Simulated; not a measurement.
# Cu2Ga2S4, r2SCAN: a self-consistent calculation at fixed positions

Program: an electronic-structure code (development build), plane waves with its own PAW datasets. The cell matches entry 9009928 of the Crystallography Open Database, at 0.978 times its volume per atom.

## Input

Lengths are in Å, energies in eV and positions fractional. Keys for the starting density, mixing and convergence are left out.

```yaml
crystal:
  lattice:
    - [-2.65589632, 2.65589632, 5.20160596]
    - [2.65589632, -2.65589632, 5.20160596]
    - [2.65589632, 2.65589632, -5.20160596]
  atoms:
    - { symbol: Cu, position: [0.0, 0.0, 0.0] }
    - { symbol: Cu, position: [0.75, 0.25, 0.5] }
    - { symbol: Ga, position: [0.5, 0.5, 0.0] }
    - { symbol: Ga, position: [0.25, 0.75, 0.5] }
    - { symbol: S, position: [0.375, 0.397, 0.522] }
    - { symbol: S, position: [0.603, 0.125, 0.978] }
    - { symbol: S, position: [0.875, 0.853, 0.478] }
    - { symbol: S, position: [0.147, 0.625, 0.022] }
kpoints:
  mp_grid: { grid: [4, 4, 5], shift: [0.0, 0.0, 0.0] }
magnetization:
  spin_polarized: false
scf:
  occupations: { method: fermi_dirac, width: 0.0719 }
  lower_state_search: "off"
hamiltonian:
  pseudopotentials: { kind: paw }
  xc: r2scan
basis:
  ecutwfc: 500
```

## Result

- Free energy: -24471.6302 eV per cell, -3058.9538 eV per atom (its zero depends on the PAW datasets)
- Energy extrapolated to zero smearing: -24471.6302 eV per cell
- Valence electrons: 88
- k-points at the start of the run: 27
- Spin: not polarised

Electrons near each atom are the smooth valence density's integral over a sphere (radii in Å: Cu 1.40, Ga 1.40, S 1.32). The spheres may overlap, only waves up to 11 Å⁻¹ are summed, and the values aren't ionic charges.

| Atom | Electrons |
|---|---|
| Cu 1 | 18.68 |
| Cu 2 | 18.68 |
| Ga 3 | 12.63 |
| Ga 4 | 12.63 |
| S 5 | 5.57 |
| S 6 | 5.57 |
| S 7 | 5.57 |
| S 8 | 5.57 |

Long-wave Fourier components of the smooth valence density, as its integral over the cell times exp(-iG·r), in electrons:

| h k l | d, Å | Re | Im |
|---|---|---|---|
| 0 1 0 | 4.731 | 5.19 | -5.19 |
| 0 1 -1 | 4.731 | 5.19 | 5.19 |
| 1 0 0 | 4.731 | 5.19 | 5.19 |
| 1 0 -1 | 4.731 | 5.19 | -5.19 |
| 0 2 -1 | 3.045 | 47.6 | -10.7 |
| 1 1 0 | 3.045 | 47.6 | 10.7 |
| 1 1 -2 | 3.045 | 47.6 | 10.7 |
| 2 0 -1 | 3.045 | 47.6 | -10.7 |
| 1 2 -2 | 2.904 | 6.07 | -6.07 |
| 1 2 -1 | 2.904 | 6.07 | 6.07 |
| 2 1 -2 | 2.904 | 6.07 | 6.07 |
| 2 1 -1 | 2.904 | 6.07 | -6.07 |
| 1 -1 1 | 2.656 | 36.3 | 0.00 |
| 1 -1 -1 | 2.656 | 36.3 | 0.00 |

This state isn't known to be the ground state.
